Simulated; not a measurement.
# NdMn2Si2, PBE: a self-consistent calculation at fixed positions

Program: an electronic-structure code (development build), plane waves with its own PAW datasets. The cell matches entry 1008546 of the Crystallography Open Database, at 0.996 times its volume per atom.

## Input

Lengths are in Å, energies in eV and positions fractional. Keys for the starting density, mixing and convergence are left out.

```yaml
crystal:
  lattice:
    - [-1.99650249, 1.99650249, 5.24843452]
    - [1.99650249, -1.99650249, 5.24843452]
    - [1.99650249, 1.99650249, -5.24843452]
  atoms:
    - { symbol: Nd, position: [0.0, 0.0, 0.0], spin: 3.0 }
    - { symbol: Mn, position: [0.75, 0.25, 0.5], spin: 4.5 }
    - { symbol: Mn, position: [0.25, 0.75, 0.5], spin: 4.5 }
    - { symbol: Si, position: [0.3806, 0.3806, 0.0] }
    - { symbol: Si, position: [0.6194, 0.6194, 0.0] }
kpoints:
  mp_grid: { grid: [5, 5, 6], shift: [0.0, 0.0, 0.5] }
magnetization:
  spin_polarized: true
scf:
  occupations: { method: fermi_dirac }
hamiltonian:
  pseudopotentials: { kind: paw }
  xc: pbe
basis:
  ecutwfc: 420
```

## Result

- Free energy: -16403.0816 eV per cell, -3280.6163 eV per atom (its zero depends on the PAW datasets)
- Energy extrapolated to zero smearing: -16402.9957 eV per cell
- Valence electrons: 52
- k-points at the start of the run: 45
- Spin: collinear
- Total spin moment of the cell: about -0.7 μB

Electrons near each atom are the smooth valence density's integral over a sphere (radii in Å: Nd 1.40, Mn 1.40, Si 1.40). The spheres may overlap, only waves up to 11 Å⁻¹ are summed, and the values aren't ionic charges. The spin moments are the program's own, from other spheres that don't overlap.

| Atom | Electrons | Spin moment, μB |
|---|---|---|
| Nd 1 | 11.58 | 3.21 |
| Mn 2 | 14.66 | -2.06 |
| Mn 3 | 14.66 | -2.06 |
| Si 4 | 3.68 | 0.07 |
| Si 5 | 3.68 | 0.07 |

Long-wave Fourier components of the smooth valence density, as its integral over the cell times exp(-iG·r), in electrons:

| h k l | d, Å | Re | Im |
|---|---|---|---|
| 1 1 -1 | 5.248 | -15.4 | 0.00 |
| 0 1 0 | 3.732 | 5.72 | 0.00 |
| 0 1 -1 | 3.732 | 5.72 | 0.00 |
| 1 0 0 | 3.732 | 5.72 | 0.00 |
| 1 0 -1 | 3.732 | 5.72 | 0.00 |
| 0 0 1 | 2.824 | -12.2 | 0.00 |
| 1 -1 0 | 2.824 | -12.2 | 0.00 |
| 1 2 -2 | 2.632 | 6.33 | 0.00 |
| 1 2 -1 | 2.632 | 6.33 | 0.00 |
| 2 1 -2 | 2.632 | 6.33 | 0.00 |
| 2 1 -1 | 2.632 | 6.33 | 0.00 |
| 2 2 -2 | 2.624 | 22.9 | 0.00 |
| 0 2 -1 | 2.486 | 23.2 | 0.00 |
| 1 1 0 | 2.486 | 23.2 | 0.00 |

This state isn't known to be the ground state. An open f shell has many self-consistent states, and a run often ends in a higher one.
